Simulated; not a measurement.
# Te6Cr2Pb2, PBE: a self-consistent calculation at fixed positions

Program: an electronic-structure code (development build), plane waves with its own PAW datasets. The cell is a known structure type with other elements put in, at an estimated volume. It was generated, and needn't be a real material.

## Input

Lengths are in Å, energies in eV and positions fractional. Keys for the starting density, mixing and convergence are left out.

```yaml
crystal:
  lattice:
    - [7.07425576, 0.0, 0.0]
    - [-3.53712788, 6.12648863, 0.0]
    - [-3.53712788, 2.04216321, 7.08010533]
  atoms:
    - { symbol: Te, position: [0.9112, 0.7188, 0.7446] }
    - { symbol: Te, position: [0.2812, 0.4478, 0.7446] }
    - { symbol: Te, position: [0.5522, 0.0888, 0.7446] }
    - { symbol: Te, position: [0.0888, 0.2812, 0.2554] }
    - { symbol: Te, position: [0.7188, 0.5522, 0.2554] }
    - { symbol: Te, position: [0.4478, 0.9112, 0.2554] }
    - { symbol: Cr, position: [0.3302, 0.6698, 0.9906] }
    - { symbol: Cr, position: [0.6698, 0.3302, 0.0094] }
    - { symbol: Pb, position: [0.059, 0.941, 0.177] }
    - { symbol: Pb, position: [0.941, 0.059, 0.823] }
kpoints:
  mp_grid: { grid: [3, 3, 3], shift: [0.0, 0.0, 0.5] }
magnetization:
  spin_polarized: false
scf:
  occupations: { method: fermi_dirac }
hamiltonian:
  pseudopotentials: { kind: paw }
  xc: pbe
basis:
  ecutwfc: 420
```

## Result

- Free energy: -72442.7480 eV per cell, -7244.2748 eV per atom (its zero depends on the PAW datasets)
- Energy extrapolated to zero smearing: -72442.4610 eV per cell
- Valence electrons: 152
- k-points at the start of the run: 6
- Spin: not polarised

Electrons near each atom are the smooth valence density's integral over a sphere (radii in Å: Te 1.40, Cr 1.40, Pb 1.40). The spheres may overlap, only waves up to 11 Å⁻¹ are summed, and the values aren't ionic charges.

| Atom | Electrons |
|---|---|
| Te 1 | 14.12 |
| Te 2 | 14.12 |
| Te 3 | 14.12 |
| Te 4 | 14.12 |
| Te 5 | 14.12 |
| Te 6 | 14.12 |
| Cr 7 | 12.91 |
| Cr 8 | 12.91 |
| Pb 9 | 12.46 |
| Pb 10 | 12.46 |

Long-wave Fourier components of the smooth valence density, as its integral over the cell times exp(-iG·r), in electrons:

| h k l | d, Å | Re | Im |
|---|---|---|---|
| 0 0 1 | 7.080 | 33.5 | 0.00 |
| 0 1 0 | 5.886 | 1.54 | 0.00 |
| 1 0 0 | 5.886 | 1.54 | 0.00 |
| 1 -1 -1 | 5.886 | 1.54 | 0.00 |
| 1 -1 0 | 5.307 | 0.35 | 0.00 |
| 0 1 1 | 5.307 | 0.35 | 0.00 |
| 1 0 -1 | 5.307 | 0.35 | 0.00 |
| 1 -1 -2 | 4.013 | -4.41 | 0.00 |
| 0 1 -1 | 4.013 | -4.41 | 0.00 |
| 1 0 1 | 4.013 | -4.41 | 0.00 |
| 0 0 2 | 3.540 | -53.8 | 0.00 |
| 1 -2 -1 | 3.537 | 7.01 | 0.00 |
| 1 1 0 | 3.537 | 7.01 | 0.00 |
| 2 -1 -1 | 3.537 | 7.01 | 0.00 |

This state isn't known to be the ground state.
